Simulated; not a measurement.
# Pb2Tl4Ni2Se8, PBE +U: a self-consistent calculation at fixed positions

Program: an electronic-structure code (development build), plane waves with its own PAW datasets. The cell is a known structure type with other elements put in, at an estimated volume. It was generated, and needn't be a real material.

## Input

Lengths are in Å, energies in eV and positions fractional. Keys for the starting density, mixing and convergence are left out.

```yaml
crystal:
  lattice:
    - [0.0, 8.278559, 0.0]
    - [7.771776, -4.139279, 0.0]
    - [2.233753, 0.0, -6.482138]
  atoms:
    - { symbol: Pb, position: [0.6229, 0.0, 0.75] }
    - { symbol: Pb, position: [0.3771, 0.0, 0.25] }
    - { symbol: Tl, position: [0.62243, 0.49646, 0.77034] }
    - { symbol: Tl, position: [0.12597, 0.50354, 0.72966] }
    - { symbol: Tl, position: [0.37757, 0.50354, 0.22966] }
    - { symbol: Tl, position: [0.87403, 0.49646, 0.27034] }
    - { symbol: Ni, position: [0.1238, 0.0, 0.75], spin: 2.0 }
    - { symbol: Ni, position: [0.8762, 0.0, 0.25], spin: -2.0 }
    - { symbol: Se, position: [0.20439, 0.19976, 0.99685] }
    - { symbol: Se, position: [0.00463, 0.80024, 0.50315] }
    - { symbol: Se, position: [0.79561, 0.80024, 0.00315] }
    - { symbol: Se, position: [0.99537, 0.19976, 0.49685] }
    - { symbol: Se, position: [0.45327, 0.21782, 0.5321] }
    - { symbol: Se, position: [0.23545, 0.78218, 0.9679] }
    - { symbol: Se, position: [0.54673, 0.78218, 0.4679] }
    - { symbol: Se, position: [0.76455, 0.21782, 0.0321] }
kpoints:
  mp_grid: { grid: [3, 3, 3], shift: [0.0, 0.5, 0.5] }
magnetization:
  spin_polarized: true
scf:
  occupations: { method: fermi_dirac }
hamiltonian:
  pseudopotentials: { kind: paw }
  xc: pbe
  hubbard:
    sites: [{ species: Ni, l: d, u_eff: 1.99 }]
    projectors: all-electron-ortho-atomic
basis:
  ecutwfc: 420
```

## Result

- Free energy: -125024.0545 eV per cell, -7814.0034 eV per atom (its zero depends on the PAW datasets)
- Energy extrapolated to zero smearing: -125023.9178 eV per cell
- Valence electrons: 244
- k-points at the start of the run: 10
- Spin: collinear

Electrons near each atom are the smooth valence density's integral over a sphere (radii in Å: Pb 1.40, Tl 1.40, Ni 1.38, Se 1.40). The spheres may overlap, only waves up to 11 Å⁻¹ are summed, and the values aren't ionic charges. The spin moments are the program's own, from other spheres that don't overlap.

| Atom | Electrons | Spin moment, μB |
|---|---|---|
| Pb 1 | 11.88 | 0.00 |
| Pb 2 | 11.88 | 0.00 |
| Tl 3 | 11.17 | 0.01 |
| Tl 4 | 11.17 | 0.01 |
| Tl 5 | 11.17 | -0.01 |
| Tl 6 | 11.17 | -0.01 |
| Ni 7 | 17.21 | 1.10 |
| Ni 8 | 17.21 | -1.10 |
| Se 9 | 14.89 | 0.01 |
| Se 10 | 14.89 | 0.01 |
| Se 11 | 14.89 | -0.01 |
| Se 12 | 14.89 | -0.01 |
| Se 13 | 14.94 | 0.02 |
| Se 14 | 14.94 | 0.02 |
| Se 15 | 14.94 | -0.02 |
| Se 16 | 14.94 | -0.02 |

Long-wave Fourier components of the smooth valence density, as its integral over the cell times exp(-iG·r), in electrons:

| h k l | d, Å | Re | Im |
|---|---|---|---|
| 0 1 0 | 7.348 | 43.3 | 0.00 |
| 1 -1 0 | 7.213 | 18.7 | 0.00 |
| 1 0 0 | 7.213 | 18.7 | 0.00 |
| 1 -1 -1 | 5.257 | -20.3 | 0.00 |
| 1 0 1 | 5.257 | 20.3 | 0.00 |
| 1 -1 1 | 4.478 | 10.6 | 0.00 |
| 1 0 -1 | 4.478 | -10.6 | 0.00 |
| 1 1 0 | 4.216 | 9.54 | 0.00 |
| 1 -2 0 | 4.216 | 9.54 | 0.00 |
| 2 -1 0 | 4.139 | -5.64 | 0.00 |
| 1 -2 -1 | 4.098 | -13.4 | 0.00 |
| 1 1 1 | 4.098 | 13.4 | 0.00 |
| 0 2 0 | 3.674 | -4.07 | 0.00 |
| 2 -2 0 | 3.606 | 1.36 | 0.00 |

This state isn't known to be the ground state.
